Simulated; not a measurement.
# Br6Mn4, PBE with spin-orbit coupling: a self-consistent calculation at fixed positions

Program: an electronic-structure code (development build), plane waves with its own PAW datasets. The cell is a known structure type with other elements put in, at an estimated volume. It was generated, and needn't be a real material.

## Input

Lengths are in Å, energies in eV and positions fractional. Keys for the starting density, mixing and convergence are left out.

```yaml
crystal:
  lattice:
    - [0.0, 3.699382, 0.0]
    - [7.62446, -1.849691, 0.0]
    - [-2.741406, 1.849691, -8.712179]
  atoms:
    - { symbol: Br, position: [0.9523, 0.6358, 0.7312] }
    - { symbol: Br, position: [0.0477, 0.3642, 0.2688] }
    - { symbol: Br, position: [0.7709, 0.6605, 0.1187] }
    - { symbol: Br, position: [0.2291, 0.3395, 0.8813] }
    - { symbol: Mn, position: [0.4172, 0.7867, 0.9523] }
    - { symbol: Mn, position: [0.5828, 0.2133, 0.0477] }
    - { symbol: Mn, position: [0.1333, 0.9807, 0.7141] }
    - { symbol: Mn, position: [0.8667, 0.0193, 0.2859] }
    - { symbol: Br, position: [0.6597, 0.8069, 0.4875] }
    - { symbol: Br, position: [0.3403, 0.1931, 0.5125] }
kpoints:
  mp_grid: { grid: [5, 3, 2], shift: [0.0, 0.0, 0.5] }
magnetization:
  noncollinear: true
  spin_orbit: true
scf:
  occupations: { method: fermi_dirac }
hamiltonian:
  pseudopotentials: { kind: paw_fr }
  xc: pbe
basis:
  ecutwfc: 420
```

## Result

- Free energy: -32290.0851 eV per cell, -3229.0085 eV per atom (its zero depends on the PAW datasets)
- Energy extrapolated to zero smearing: -32289.6087 eV per cell
- Valence electrons: 102
- k-points at the start of the run: 15
- Spin: spinor wavefunctions, with every site's spin moment under 0.01 μB

Electrons near each atom are the smooth valence density's integral over a sphere (radii in Å: Br 1.40, Mn 1.40). The spheres may overlap, only waves up to 11 Å⁻¹ are summed, and the values aren't ionic charges.

| Atom | Electrons |
|---|---|
| Br 1 | 6.00 |
| Br 2 | 6.00 |
| Br 3 | 6.02 |
| Br 4 | 6.02 |
| Mn 5 | 13.86 |
| Mn 6 | 13.86 |
| Mn 7 | 13.86 |
| Mn 8 | 13.86 |
| Br 9 | 6.00 |
| Br 10 | 6.00 |

Long-wave Fourier components of the smooth valence density, as its integral over the cell times exp(-iG·r), in electrons:

| h k l | d, Å | Re | Im |
|---|---|---|---|
| 0 0 1 | 8.712 | 16.0 | 0.00 |
| 0 1 0 | 7.273 | 23.9 | 0.00 |
| 0 1 -1 | 6.651 | 4.50 | 0.00 |
| 0 1 1 | 4.906 | -18.0 | 0.00 |
| 0 1 -2 | 4.358 | -4.41 | 0.00 |
| 0 0 2 | 4.356 | -0.81 | 0.00 |
| 0 2 -1 | 3.784 | -16.1 | 0.00 |
| 0 2 0 | 3.636 | -8.21 | 0.00 |
| 1 0 0 | 3.564 | -0.54 | 0.00 |
| 1 -1 1 | 3.564 | -0.54 | 0.00 |
| 1 0 1 | 3.462 | 4.38 | 0.00 |
| 1 -1 0 | 3.462 | 4.38 | 0.00 |
| 0 2 -2 | 3.325 | -28.1 | 0.00 |
| 0 1 2 | 3.323 | -14.1 | 0.00 |

A later search on this cell and these settings reached a state 1001 meV per atom lower, so the state above isn't the ground state.
